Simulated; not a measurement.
# Cr2As2, PBE +U: a self-consistent calculation at fixed positions

Program: an electronic-structure code (development build), plane waves with its own PAW datasets. The cell is a known structure type with other elements put in, at an estimated volume. It was generated, and needn't be a real material.

## Input

Lengths are in Å, energies in eV and positions fractional. Keys for the starting density, mixing and convergence are left out.

```yaml
crystal:
  lattice:
    - [5.1655585, 2.58277925, 2.58277925]
    - [2.58277925, 5.1655585, 2.58277925]
    - [2.58277925, 2.58277925, 5.1655585]
  atoms:
    - { symbol: Cr, position: [0.0, 0.0, 0.0], spin: 3.0 }
    - { symbol: Cr, position: [0.5, 0.5, 0.5], spin: 3.0 }
    - { symbol: As, position: [0.25, 0.25, 0.25] }
    - { symbol: As, position: [0.75, 0.75, 0.75] }
kpoints:
  mp_grid: { grid: [6, 6, 6], shift: [0.5, 0.5, 0.5] }
magnetization:
  spin_polarized: true
scf:
  occupations: { method: fermi_dirac }
hamiltonian:
  pseudopotentials: { kind: paw }
  xc: pbe
  hubbard:
    projectors: all-electron-ortho-atomic
    sites: [{ species: Cr, l: d, u_eff: 3.91 }]
basis:
  ecutwfc: 420
```

## Result

- Free energy: -16463.3978 eV per cell, -4115.8494 eV per atom (its zero depends on the PAW datasets)
- Energy extrapolated to zero smearing: -16463.3644 eV per cell
- Valence electrons: 58
- k-points at the start of the run: 28
- Spin: collinear
- Total spin moment of the cell: about 6.4 μB

Electrons near each atom are the smooth valence density's integral over a sphere (radii in Å: Cr 1.40, As 1.40). The spheres may overlap, only waves up to 11 Å⁻¹ are summed, and the values aren't ionic charges. The spin moments are the program's own, from other spheres that don't overlap.

| Atom | Electrons | Spin moment, μB |
|---|---|---|
| Cr 1 | 13.25 | 3.39 |
| Cr 2 | 13.25 | 3.39 |
| As 3 | 14.25 | -0.35 |
| As 4 | 14.25 | -0.35 |

Long-wave Fourier components of the smooth valence density, as the integral over the cell of the density times exp(-iG·r), in electrons:

| h k l | d, Å | Re | Im |
|---|---|---|---|
| 0 1 1 | 2.982 | -1.38 | 0.00 |
| 1 0 1 | 2.982 | -1.38 | 0.00 |
| 1 1 0 | 2.982 | -1.38 | 0.00 |
| 2 2 2 | 2.982 | -1.38 | 0.00 |
| 1 1 2 | 2.583 | 34.9 | 0.00 |
| 1 2 1 | 2.583 | 34.9 | 0.00 |
| 2 1 1 | 2.583 | 34.9 | 0.00 |
| 3 2 3 | 1.826 | 25.0 | 0.00 |
| 3 3 2 | 1.826 | 25.0 | 0.00 |
| 0 1 -1 | 1.826 | 25.0 | 0.00 |
| 1 0 -1 | 1.826 | 25.0 | 0.00 |
| 1 -1 0 | 1.826 | 25.0 | 0.00 |
| 2 3 3 | 1.826 | 25.0 | 0.00 |
| 0 2 0 | 1.558 | -0.97 | 0.00 |

This state isn't known to be the ground state.
